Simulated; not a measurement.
# H4K2N2, PBE: a self-consistent calculation at fixed positions

Program: an electronic-structure code (development build), plane waves with its own PAW datasets. The cell is a slab in vacuum. It was generated, and needn't be a real material.

## Input

Lengths are in Å, energies in eV and positions fractional. Keys for the starting density, mixing and convergence are left out.

```yaml
crystal:
  lattice:
    - [4.629848, 0.0, 0.0]
    - [0.634765, 7.390621, 0.0]
    - [0.0, 0.0, 20.13349649]
  atoms:
    - { symbol: H, position: [0.738091, 0.635188, 0.56134579] }
    - { symbol: H, position: [0.313177, 0.944975, 0.51803613] }
    - { symbol: H, position: [0.295767, 0.110966, 0.42218201] }
    - { symbol: H, position: [0.719459, 0.800432, 0.46466258] }
    - { symbol: K, position: [0.792823, 0.157202, 0.50245237] }
    - { symbol: K, position: [0.243284, 0.594965, 0.48550398] }
    - { symbol: "N", position: [0.74283, 0.499641, 0.57781799] }
    - { symbol: "N", position: [0.31605, 0.962475, 0.57026095] }
kpoints:
  mp_grid: { grid: [4, 3, 1], shift: [0.0, 0.0, 0.0] }
magnetization:
  spin_polarized: false
scf:
  occupations: { method: fermi_dirac }
  lower_state_search: "off"
hamiltonian:
  pseudopotentials: { kind: paw }
  xc: pbe
efield:
  axis: 3
  dipole_correction: true
basis:
  ecutwfc: 420
```

## Result

- Free energy: -3898.4118 eV per cell, -487.3015 eV per atom (its zero depends on the PAW datasets)
- Energy extrapolated to zero smearing: -3898.2153 eV per cell
- Valence electrons: 32
- k-points at the start of the run: 7
- Spin: not polarised

Electrons near each atom are the smooth valence density's integral over a sphere (radii in Å: H 0.66, K 1.40, N 1.02). The spheres may overlap, only waves up to 11 Å⁻¹ are summed, and the values aren't ionic charges.

| Atom | Electrons |
|---|---|
| H 1 | 0.91 |
| H 2 | 0.91 |
| H 3 | 0.51 |
| H 4 | 0.52 |
| K 5 | 7.81 |
| K 6 | 7.80 |
| N 7 | 4.56 |
| N 8 | 4.52 |

Long-wave Fourier components of the smooth valence density, as its integral over the cell times exp(-iG·r), in electrons:

| h k l | d, Å | Re | Im |
|---|---|---|---|
| 0 0 1 | 20.134 | -30.2 | 3.68 |
| 0 0 2 | 10.067 | 25.2 | -6.26 |
| 0 1 0 | 7.391 | -0.80 | 0.20 |
| 0 1 1 | 6.938 | 0.40 | -0.36 |
| 0 1 -1 | 6.938 | 1.08 | 0.16 |
| 0 0 3 | 6.711 | -18.6 | 7.02 |
| 0 1 2 | 5.957 | -0.10 | 0.03 |
| 0 1 -2 | 5.957 | -1.06 | -0.42 |
| 0 0 4 | 5.033 | 11.8 | -5.83 |
| 0 1 3 | 4.968 | 0.09 | 0.86 |
| 0 1 -3 | 4.968 | 0.67 | 0.39 |
| 1 0 0 | 4.613 | -0.71 | 0.24 |
| 1 0 1 | 4.496 | -0.96 | -0.90 |
| 1 0 -1 | 4.496 | 1.91 | 0.54 |

This state isn't known to be the ground state.
